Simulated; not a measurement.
# RbSbF3, HSE06 with spin-orbit coupling: a self-consistent calculation at fixed positions

Program: an electronic-structure code (development build), plane waves with its own PAW datasets. The cell is a known structure type with other elements put in, at an estimated volume. It was generated, and needn't be a real material.

## Input

Lengths are in Å, energies in eV and positions fractional. Keys for the starting density, mixing and convergence are left out.

```yaml
crystal:
  lattice:
    - [4.486735, 0.0, 0.0]
    - [0.0, 4.486735, 0.0]
    - [0.0, 0.0, 4.486735]
  atoms:
    - { symbol: Rb, position: [0.0, 0.0, 0.0] }
    - { symbol: Sb, position: [0.5, 0.5, 0.5] }
    - { symbol: F, position: [0.0, 0.5, 0.5] }
    - { symbol: F, position: [0.5, 0.0, 0.5] }
    - { symbol: F, position: [0.5, 0.5, 0.0] }
kpoints:
  mp_grid: { grid: [2, 2, 2], shift: [0, 0, 0] }
magnetization:
  noncollinear: true
  spin_orbit: true
scf:
  occupations: { method: cold, width: 0.0708 }
hamiltonian:
  pseudopotentials: { kind: paw_fr }
  xc: hse06
basis:
  ecutwfc: 420
```

## Result

The hybrid ran on the mesh above. Its free energy and density were then corrected to a 4×4×4 mesh, by adding the change that a PBE run showed between the two meshes.

- Free energy: -12180.5133 eV per cell, -2436.1027 eV per atom (its zero depends on the PAW datasets)
- Valence electrons: 45
- k-points at the start of the run: 4
- Spin: spinor wavefunctions, with every site's spin moment under 0.01 μB

Electrons near each atom are the smooth valence density's integral over a sphere (radii in Å: Rb 1.40, Sb 1.40, F 0.96). The spheres may overlap, only waves up to 11 Å⁻¹ are summed, and the values aren't ionic charges.

| Atom | Electrons |
|---|---|
| Rb 1 | 7.45 |
| Sb 2 | 12.99 |
| F 3 | 6.73 |
| F 4 | 6.73 |
| F 5 | 6.73 |

Long-wave Fourier components of the smooth valence density, as its integral over the cell times exp(-iG·r), in electrons:

| h k l | d, Å | Re | Im |
|---|---|---|---|
| 0 0 1 | 4.487 | -11.6 | 0.00 |
| 0 1 0 | 4.487 | -11.6 | 0.00 |
| 1 0 0 | 4.487 | -11.6 | 0.00 |
| 0 1 1 | 3.173 | 7.99 | 0.00 |
| 0 1 -1 | 3.173 | 7.99 | 0.00 |
| 1 0 1 | 3.173 | 7.99 | 0.00 |
| 1 0 -1 | 3.173 | 7.99 | 0.00 |
| 1 1 0 | 3.173 | 7.99 | 0.00 |
| 1 -1 0 | 3.173 | 7.99 | 0.00 |
| 1 1 1 | 2.590 | 10.7 | 0.00 |
| 1 1 -1 | 2.590 | 10.7 | 0.00 |
| 1 -1 1 | 2.590 | 10.7 | 0.00 |
| 1 -1 -1 | 2.590 | 10.7 | 0.00 |
| 0 0 2 | 2.243 | 22.7 | 0.00 |

A later search on this cell and these settings reached a lower state, so the state above isn't the ground state.
